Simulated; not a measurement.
# Ti2, PBE0: a self-consistent calculation at fixed positions

Program: an electronic-structure code (development build), plane waves with its own PAW datasets. The cell is a known structure type with other elements put in, at an estimated volume. It was generated, and needn't be a real material.

## Input

Lengths are in Å, energies in eV and positions fractional. Keys for the starting density, mixing and convergence are left out.

```yaml
crystal:
  lattice:
    - [0.0, 3.291257, 0.0]
    - [3.739191, -1.645629, 0.0]
    - [0.0, 0.0, -15.484801]
  atoms:
    - { symbol: Ti, position: [0.829, 0.658, 0.75] }
    - { symbol: Ti, position: [0.171, 0.342, 0.25] }
kpoints:
  mp_grid: { grid: [4, 3, 1], shift: [0, 0, 0] }
magnetization:
  spin_polarized: false
scf:
  occupations: { method: fermi_dirac }
hamiltonian:
  pseudopotentials: { kind: paw }
  xc: pbe0
basis:
  ecutwfc: 420
```

## Result

The hybrid ran on the mesh above. Its free energy and density were then corrected to a 6×5×2 mesh, by adding the change that a PBE run showed between the two meshes.

- Free energy: -4989.6702 eV per cell, -2494.8351 eV per atom (its zero depends on the PAW datasets)
- Valence electrons: 24
- k-points at the start of the run: 7
- Spin: not polarised

Electrons near each atom are the smooth valence density's integral over a sphere (radii in Å: Ti 1.40). The spheres may overlap, only waves up to 11 Å⁻¹ are summed, and the values aren't ionic charges.

| Atom | Electrons |
|---|---|
| Ti 1 | 10.23 |
| Ti 2 | 10.23 |

Long-wave Fourier components of the smooth valence density, as its integral over the cell times exp(-iG·r), in electrons:

| h k l | d, Å | Re | Im |
|---|---|---|---|
| 0 0 2 | 7.742 | -21.8 | 0.00 |
| 0 0 4 | 3.871 | 17.4 | 0.00 |
| 0 1 0 | 3.739 | -8.91 | 0.00 |
| 0 1 1 | 3.635 | -13.5 | 0.00 |
| 0 1 -1 | 3.635 | 13.5 | 0.00 |
| 0 1 2 | 3.367 | 8.46 | 0.00 |
| 0 1 -2 | 3.367 | 8.46 | 0.00 |
| 0 1 3 | 3.028 | 12.2 | 0.00 |
| 0 1 -3 | 3.028 | -12.2 | 0.00 |
| 1 0 0 | 3.012 | 6.51 | 0.00 |
| 1 -1 0 | 3.012 | 6.51 | 0.00 |
| 1 0 1 | 2.957 | -11.9 | 0.00 |
| 1 0 -1 | 2.957 | 11.9 | 0.00 |
| 1 -1 1 | 2.957 | 11.9 | 0.00 |

A later search on this cell and these settings reached a state 482 meV per atom lower, so the state above isn't the ground state.
